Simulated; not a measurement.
# NiCa2N2, a composed functional: a self-consistent calculation at fixed positions

Program: an electronic-structure code (development build), plane waves with its own PAW datasets. The cell is strained, with displaced atoms. It was generated, and needn't be a real material.

## Input

Lengths are in Å, energies in eV and positions fractional. Keys for the starting density, mixing and convergence are left out.

```yaml
crystal:
  lattice:
    - [-0.076481, 3.577565, 0.03033]
    - [3.482917, -0.076481, -0.039775]
    - [1.771111, 1.698772, -6.469412]
  atoms:
    - { symbol: Ni, position: [0.97773, 0.056875, 0.986337], spin: 2.0 }
    - { symbol: Ca, position: [0.407861, 0.310973, 0.268696], spin: 0.0 }
    - { symbol: Ca, position: [0.65333, 0.664996, 0.667634], spin: 0.0 }
    - { symbol: "N", position: [0.160865, 0.088571, 0.704066], spin: 0.0 }
    - { symbol: "N", position: [0.918218, 0.903277, 0.263713], spin: 0.0 }
kpoints:
  mp_grid: { grid: [5, 5, 3], shift: [0, 0, 0] }
magnetization:
  spin_polarized: true
scf:
  occupations: { method: fermi_dirac }
hamiltonian:
  pseudopotentials: { kind: paw }
  xc:
    exchange: hjs_pbesol
    correlation: pbesol
    exx: { coeff: 0.268, omega: 0.292 }
basis:
  ecutwfc: 420
```

## Result

- Free energy: -10180.2136 eV per cell, -2036.0427 eV per atom (its zero depends on the PAW datasets)
- Energy extrapolated to zero smearing: -10180.2136 eV per cell
- Valence electrons: 48
- k-points at the start of the run: 38
- Spin: collinear
- Total spin moment of the cell: about 2.0 μB

Electrons near each atom are the smooth valence density's integral over a sphere (radii in Å: Ni 1.38, Ca 1.40, N 1.02). The spheres may overlap, only waves up to 11 Å⁻¹ are summed, and the values aren't ionic charges. The spin moments are the program's own, from other spheres that don't overlap.

| Atom | Electrons | Spin moment, μB |
|---|---|---|
| Ni 1 | 17.98 | 1.29 |
| Ca 2 | 8.62 | 0.01 |
| Ca 3 | 8.57 | 0.01 |
| N 4 | 4.76 | 0.28 |
| N 5 | 4.85 | 0.26 |

Long-wave Fourier components of the smooth valence density, as its integral over the cell times exp(-iG·r), in electrons:

| h k l | d, Å | Re | Im |
|---|---|---|---|
| 0 0 1 | 6.463 | 9.71 | 0.22 |
| 1 0 0 | 3.459 | 10.9 | 2.34 |
| 1 0 1 | 3.432 | 12.7 | 2.54 |
| 0 1 1 | 3.378 | 8.15 | -5.86 |
| 0 1 0 | 3.342 | 14.3 | -5.20 |
| 0 0 2 | 3.231 | -2.06 | -2.82 |
| 1 0 -1 | 2.773 | 16.6 | -1.03 |
| 0 1 2 | 2.736 | 14.8 | 0.44 |
| 1 0 2 | 2.730 | 16.5 | 6.35 |
| 0 1 -1 | 2.679 | 17.2 | -6.39 |
| 1 -1 0 | 2.549 | 25.2 | 1.90 |
| 1 1 1 | 2.442 | 26.1 | -1.46 |
| 1 -1 -1 | 2.393 | 9.12 | 5.44 |
| 1 -1 1 | 2.350 | 4.27 | 6.79 |

This state isn't known to be the ground state.
